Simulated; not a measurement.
# AgN2Ni, HSE06: a self-consistent calculation at fixed positions

Program: an electronic-structure code (development build), plane waves with its own PAW datasets. The cell is a known structure type with other elements put in, at an estimated volume. It was generated, and needn't be a real material.

## Input

Lengths are in Å, energies in eV and positions fractional. Keys for the starting density, mixing and convergence are left out.

```yaml
crystal:
  lattice:
    - [3.014342, 0.0, 0.0]
    - [-1.507171, 2.610499, 0.0]
    - [-1.507171, 0.870163, 6.146189]
  atoms:
    - { symbol: Ag, position: [0.0, 0.0, 0.0] }
    - { symbol: "N", position: [0.1112, 0.8888, 0.3336] }
    - { symbol: "N", position: [0.8888, 0.1112, 0.6664] }
    - { symbol: Ni, position: [0.5, 0.5, 0.5], spin: 2.0 }
kpoints:
  mp_grid: { grid: [7, 7, 3], shift: [0, 0, 0] }
magnetization:
  spin_polarized: true
scf:
  occupations: { method: gaussian, width: 0.0492 }
hamiltonian:
  pseudopotentials: { kind: paw }
  xc: hse06
basis:
  ecutwfc: 420
```

## Result

- Free energy: -14194.9281 eV per cell, -3548.7320 eV per atom (its zero depends on the PAW datasets)
- Energy extrapolated to zero smearing: -14194.9277 eV per cell
- Valence electrons: 47
- k-points at the start of the run: 44
- Spin: collinear
- Total spin moment of the cell: about -1.0 μB

Electrons near each atom are the smooth valence density's integral over a sphere (radii in Å: Ag 1.40, N 1.02, Ni 1.38). The spheres may overlap, only waves up to 11 Å⁻¹ are summed, and the values aren't ionic charges. The spin moments are the program's own, from other spheres that don't overlap.

| Atom | Electrons | Spin moment, μB |
|---|---|---|
| Ag 1 | 18.21 | -0.15 |
| N 2 | 4.68 | -0.72 |
| N 3 | 4.68 | -0.72 |
| Ni 4 | 18.17 | 0.82 |

Long-wave Fourier components of the smooth valence density, as its integral over the cell times exp(-iG·r), in electrons:

| h k l | d, Å | Re | Im |
|---|---|---|---|
| 0 0 1 | 6.146 | -4.16 | 0.00 |
| 0 0 2 | 3.073 | 23.0 | 0.00 |
| 1 0 0 | 2.585 | 3.12 | 0.00 |
| 1 -1 -1 | 2.585 | 3.13 | 0.00 |
| 0 1 0 | 2.585 | 3.12 | 0.00 |
| 1 0 -1 | 2.512 | 24.1 | 0.00 |
| 1 -1 0 | 2.512 | 24.1 | 0.00 |
| 0 1 1 | 2.512 | 24.1 | 0.00 |
| 1 0 1 | 2.272 | 16.7 | 0.00 |
| 0 1 -1 | 2.272 | 16.7 | 0.00 |
| 1 -1 -2 | 2.272 | 16.7 | 0.00 |
| 1 0 -2 | 2.131 | -5.97 | 0.00 |
| 1 -1 1 | 2.131 | -6.02 | 0.00 |
| 0 1 2 | 2.131 | -5.97 | 0.00 |

This state isn't known to be the ground state.
